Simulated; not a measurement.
# CdAg2O6, r2SCAN: a self-consistent calculation at fixed positions

Program: an electronic-structure code (development build), plane waves with its own PAW datasets. The cell is a known structure type with other elements put in, then strained and with its atoms displaced. It was generated, and needn't be a real material.

## Input

Lengths are in Å, energies in eV and positions fractional. Keys for the starting density, mixing and convergence are left out.

```yaml
crystal:
  lattice:
    - [4.875426, 0.00621, -0.010382]
    - [-2.432335, 4.191747, -0.00294]
    - [-0.010466, -0.009465, 4.941404]
  atoms:
    - { symbol: Cd, position: [0.002051, 0.002962, 0.999905] }
    - { symbol: Ag, position: [0.328456, 0.663032, 0.486974] }
    - { symbol: Ag, position: [0.662101, 0.330303, 0.503812] }
    - { symbol: O, position: [0.623262, 0.001337, 0.291481] }
    - { symbol: O, position: [0.006686, 0.626682, 0.299202] }
    - { symbol: O, position: [0.37612, 0.378977, 0.298966] }
    - { symbol: O, position: [0.000527, 0.3783, 0.711417] }
    - { symbol: O, position: [0.373357, 0.001642, 0.713039] }
    - { symbol: O, position: [0.620936, 0.6175, 0.714539] }
kpoints:
  mp_grid: { grid: [4, 4, 4], shift: [0.5, 0.5, 0.0] }
magnetization:
  spin_polarized: false
scf:
  occupations: { method: fermi_dirac }
  lower_state_search: "off"
hamiltonian:
  pseudopotentials: { kind: paw }
  xc: r2scan
basis:
  ecutwfc: 500
```

## Result

- Free energy: -26868.0711 eV per cell, -2985.3412 eV per atom (its zero depends on the PAW datasets)
- Energy extrapolated to zero smearing: -26868.0708 eV per cell
- Valence electrons: 94
- k-points at the start of the run: 32
- Spin: not polarised

Electrons near each atom are the smooth valence density's integral over a sphere (radii in Å: Cd 1.40, Ag 1.40, O 0.95). The spheres may overlap, only waves up to 11 Å⁻¹ are summed, and the values aren't ionic charges.

| Atom | Electrons |
|---|---|
| Cd 1 | 18.53 |
| Ag 2 | 20.40 |
| Ag 3 | 20.29 |
| O 4 | 5.81 |
| O 5 | 5.85 |
| O 6 | 5.86 |
| O 7 | 5.76 |
| O 8 | 5.76 |
| O 9 | 5.76 |

Long-wave Fourier components of the smooth valence density, as its integral over the cell times exp(-iG·r), in electrons:

| h k l | d, Å | Re | Im |
|---|---|---|---|
| 0 0 1 | 4.941 | -23.0 | -0.62 |
| 1 0 0 | 4.220 | -3.27 | -1.01 |
| 1 -1 0 | 4.211 | -3.31 | -0.15 |
| 0 1 0 | 4.195 | -3.50 | -0.67 |
| 1 0 -1 | 3.218 | 28.8 | 0.08 |
| 1 -1 -1 | 3.208 | 26.2 | -0.24 |
| 0 1 -1 | 3.204 | 26.7 | -0.03 |
| 1 -1 1 | 3.202 | 29.2 | 0.95 |
| 1 0 1 | 3.200 | 26.3 | 0.76 |
| 0 1 1 | 3.192 | 29.3 | 0.23 |
| 0 0 2 | 2.471 | 12.6 | 2.40 |
| 2 -1 0 | 2.438 | 21.3 | 0.79 |
| 1 1 0 | 2.429 | 21.8 | 0.92 |
| 1 -2 0 | 2.423 | 21.3 | -0.01 |

This state isn't known to be the ground state.
